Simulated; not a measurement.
# Be4Te4, PBEsol: a self-consistent calculation at fixed positions

Program: an electronic-structure code (development build), plane waves with its own PAW datasets. The cell is strained, with displaced atoms. It was generated, and needn't be a real material.

## Input

Lengths are in Å, energies in eV and positions fractional. Keys for the starting density, mixing and convergence are left out.

```yaml
crystal:
  lattice:
    - [-2.745196, -0.01315, 2.731269]
    - [2.717096, -5.50574, 2.729468]
    - [2.699372, 5.461717, 2.659145]
  atoms:
    - { symbol: Be, position: [0.001803, 0.999267, 0.994857] }
    - { symbol: Be, position: [0.003785, 0.483049, 0.485233] }
    - { symbol: Be, position: [0.489522, 0.983483, 0.514674] }
    - { symbol: Be, position: [0.463446, 0.468053, 0.957079] }
    - { symbol: Te, position: [0.012689, 0.10945, 0.38887] }
    - { symbol: Te, position: [0.021545, 0.646554, 0.888741] }
    - { symbol: Te, position: [0.47935, 0.146842, 0.859067] }
    - { symbol: Te, position: [0.484994, 0.639247, 0.399392] }
kpoints:
  mp_grid: { grid: [5, 3, 3], shift: [0.0, 0.0, 0.5] }
magnetization:
  spin_polarized: false
scf:
  occupations: { method: fermi_dirac, width: 0.026 }
  lower_state_search: "off"
hamiltonian:
  pseudopotentials: { kind: paw }
  xc: pbesol
basis:
  ecutwfc: 420
```

## Result

- Free energy: -27968.1746 eV per cell, -3496.0218 eV per atom (its zero depends on the PAW datasets)
- Energy extrapolated to zero smearing: -27968.1746 eV per cell
- Valence electrons: 72
- k-points at the start of the run: 23
- Spin: not polarised

Electrons near each atom are the smooth valence density's integral over a sphere (radii in Å: Be 1.31, Te 1.40). The spheres may overlap, only waves up to 11 Å⁻¹ are summed, and the values aren't ionic charges.

| Atom | Electrons |
|---|---|
| Be 1 | 2.03 |
| Be 2 | 2.04 |
| Be 3 | 2.54 |
| Be 4 | 2.35 |
| Te 5 | 14.34 |
| Te 6 | 14.38 |
| Te 7 | 14.51 |
| Te 8 | 14.38 |

Long-wave Fourier components of the smooth valence density, as its integral over the cell times exp(-iG·r), in electrons:

| h k l | d, Å | Re | Im |
|---|---|---|---|
| 0 1 0 | 6.303 | 1.80 | 1.58 |
| 0 0 1 | 6.235 | -2.50 | 2.97 |
| 0 1 -1 | 5.483 | -4.07 | -0.02 |
| 1 0 0 | 3.872 | -0.04 | -5.30 |
| 0 1 1 | 3.820 | -0.03 | -1.00 |
| 0 2 -1 | 3.312 | -5.48 | 5.91 |
| 1 0 -1 | 3.302 | 0.95 | 1.55 |
| 1 -1 0 | 3.300 | 1.82 | -1.72 |
| 1 1 0 | 3.299 | 2.29 | 1.99 |
| 0 1 -2 | 3.283 | -1.77 | 3.20 |
| 1 0 1 | 3.278 | 2.69 | -2.71 |
| 1 1 -1 | 3.173 | 2.92 | 39.4 |
| 1 -1 1 | 3.153 | 3.01 | -38.2 |
| 0 2 0 | 3.151 | -2.59 | -37.7 |

This state isn't known to be the ground state.
